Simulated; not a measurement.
# Sb2Se2Sc2Si, r2SCAN: a self-consistent calculation at fixed positions

Program: an electronic-structure code (development build), plane waves with its own PAW datasets. The cell is a crystal's, with a point defect. It was generated, and needn't be a real material.

## Input

Lengths are in Å, energies in eV and positions fractional. Keys for the starting density, mixing and convergence are left out.

```yaml
crystal:
  lattice:
    - [4.089178, 0.00612, -0.008136]
    - [0.00612, 4.139992, 0.015414]
    - [-0.017108, 0.032412, 8.787894]
  atoms:
    - { symbol: Sb, position: [0.008367, 0.027834, 0.013582] }
    - { symbol: Sb, position: [0.487237, 0.483758, 0.977002] }
    - { symbol: Se, position: [0.430113, 0.947404, 0.637258] }
    - { symbol: Se, position: [0.959471, 0.488721, 0.364365] }
    - { symbol: Sc, position: [0.481887, 0.016969, 0.268533] }
    - { symbol: Sc, position: [0.976874, 0.53236, 0.723641] }
    - { symbol: Si, position: [0.0325, 0.015114, 0.487493] }
kpoints:
  mp_grid: { grid: [5, 4, 2], shift: [0.0, 0.0, 0.0] }
magnetization:
  spin_polarized: false
scf:
  occupations: { method: fermi_dirac, width: 0.0744 }
  lower_state_search: "off"
hamiltonian:
  pseudopotentials: { kind: paw }
  xc: r2scan
basis:
  ecutwfc: 500
```

## Result

- Free energy: -28876.9840 eV per cell, -4125.2834 eV per atom (its zero depends on the PAW datasets)
- Energy extrapolated to zero smearing: -28876.9506 eV per cell
- Valence electrons: 88
- k-points at the start of the run: 22
- Spin: not polarised

Electrons near each atom are the smooth valence density's integral over a sphere (radii in Å: Sb 1.40, Se 1.40, Sc 1.40, Si 1.40). The spheres may overlap, only waves up to 11 Å⁻¹ are summed, and the values aren't ionic charges.

| Atom | Electrons |
|---|---|
| Sb 1 | 13.27 |
| Sb 2 | 13.27 |
| Se 3 | 15.35 |
| Se 4 | 15.28 |
| Sc 5 | 9.49 |
| Sc 6 | 9.48 |
| Si 7 | 4.03 |

Long-wave Fourier components of the smooth valence density, as its integral over the cell times exp(-iG·r), in electrons:

| h k l | d, Å | Re | Im |
|---|---|---|---|
| 0 0 1 | 8.788 | 1.53 | 0.57 |
| 0 0 2 | 4.394 | 5.02 | 0.96 |
| 0 1 0 | 4.140 | 1.51 | 0.81 |
| 1 0 0 | 4.089 | 2.84 | -3.90 |
| 0 1 1 | 3.756 | -7.05 | -3.81 |
| 0 1 -1 | 3.734 | 5.02 | -5.97 |
| 1 0 -1 | 3.713 | -7.04 | 5.74 |
| 1 0 1 | 3.702 | 1.86 | -5.16 |
| 0 1 2 | 3.024 | 5.70 | -25.0 |
| 0 1 -2 | 3.002 | -4.12 | 17.9 |
| 1 0 -2 | 2.999 | 8.19 | -14.0 |
| 1 0 2 | 2.987 | -5.13 | 11.8 |
| 0 0 3 | 2.929 | 38.3 | 1.28 |
| 1 1 0 | 2.914 | -12.0 | -11.2 |

This state isn't known to be the ground state.
